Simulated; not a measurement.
# V2Eu2O8, a composed functional: a self-consistent calculation at fixed positions

Program: an electronic-structure code (development build), plane waves with its own PAW datasets. The cell is a known structure type with other elements put in, at an estimated volume. It was generated, and needn't be a real material.

## Input

Lengths are in Å, energies in eV and positions fractional. Keys for the starting density, mixing and convergence are left out.

```yaml
crystal:
  lattice:
    - [-3.68332823, 3.68332823, 3.25274174]
    - [3.68332823, -3.68332823, 3.25274174]
    - [3.68332823, 3.68332823, -3.25274174]
  atoms:
    - { symbol: V, position: [0.5, 0.5, 0.0] }
    - { symbol: V, position: [0.25, 0.75, 0.5] }
    - { symbol: Eu, position: [0.0, 0.0, 0.0] }
    - { symbol: Eu, position: [0.75, 0.25, 0.5] }
    - { symbol: O, position: [0.54, 0.35, 0.19] }
    - { symbol: O, position: [0.1, 0.41, 0.31] }
    - { symbol: O, position: [0.16, 0.35, 0.81] }
    - { symbol: O, position: [0.1, 0.79, 0.69] }
    - { symbol: O, position: [0.21, 0.9, 0.31] }
    - { symbol: O, position: [0.65, 0.46, 0.81] }
    - { symbol: O, position: [0.59, 0.9, 0.69] }
    - { symbol: O, position: [0.65, 0.84, 0.19] }
kpoints:
  mp_grid: { grid: [4, 4, 4], shift: [0.5, 0.5, 0.5] }
magnetization:
  spin_polarized: false
scf:
  occupations: { method: fermi_dirac }
  lower_state_search: standard
hamiltonian:
  pseudopotentials: { kind: paw }
  xc: { exchange: r2scan, correlation: pbesol }
basis:
  ecutwfc: 500
```

## Result

- Free energy: -27985.8438 eV per cell, -2332.1536 eV per atom (its zero depends on the PAW datasets)
- Energy extrapolated to zero smearing: -27985.8435 eV per cell
- Valence electrons: 108
- k-points at the start of the run: 32 (the crystal's symmetry wasn't imposed)
- Spin: not polarised

Electrons near each atom are the smooth valence density's integral over a sphere (radii in Å: V 1.40, Eu 1.40, O 0.95). The spheres may overlap, only waves up to 11 Å⁻¹ are summed, and the values aren't ionic charges.

| Atom | Electrons |
|---|---|
| V 1 | 14.86 |
| V 2 | 14.86 |
| Eu 3 | 14.49 |
| Eu 4 | 14.49 |
| O 5 | 5.76 |
| O 6 | 5.76 |
| O 7 | 5.76 |
| O 8 | 5.76 |
| O 9 | 5.76 |
| O 10 | 5.76 |
| O 11 | 5.76 |
| O 12 | 5.76 |

Long-wave Fourier components of the smooth valence density, as its integral over the cell times exp(-iG·r), in electrons:

| h k l | d, Å | Re | Im |
|---|---|---|---|
| 0 1 0 | 4.876 | -0.71 | 0.71 |
| 0 1 -1 | 4.876 | -0.71 | -0.71 |
| 1 0 0 | 4.876 | -0.71 | -0.71 |
| 1 0 -1 | 4.876 | -0.71 | 0.71 |
| 1 -1 1 | 3.683 | 45.9 | 0.00 |
| 1 -1 -1 | 3.683 | 45.9 | 0.00 |
| 0 1 1 | 2.939 | -4.71 | -4.70 |
| 0 1 -2 | 2.939 | -4.70 | 4.70 |
| 1 0 1 | 2.939 | -4.70 | 4.70 |
| 1 0 -2 | 2.939 | -4.70 | -4.70 |
| 1 -2 0 | 2.939 | -4.70 | 4.70 |
| 1 -2 1 | 2.939 | -4.70 | -4.70 |
| 2 -1 0 | 2.939 | -4.71 | 4.71 |
| 2 -1 -1 | 2.939 | -4.71 | -4.71 |

This state isn't known to be the ground state.
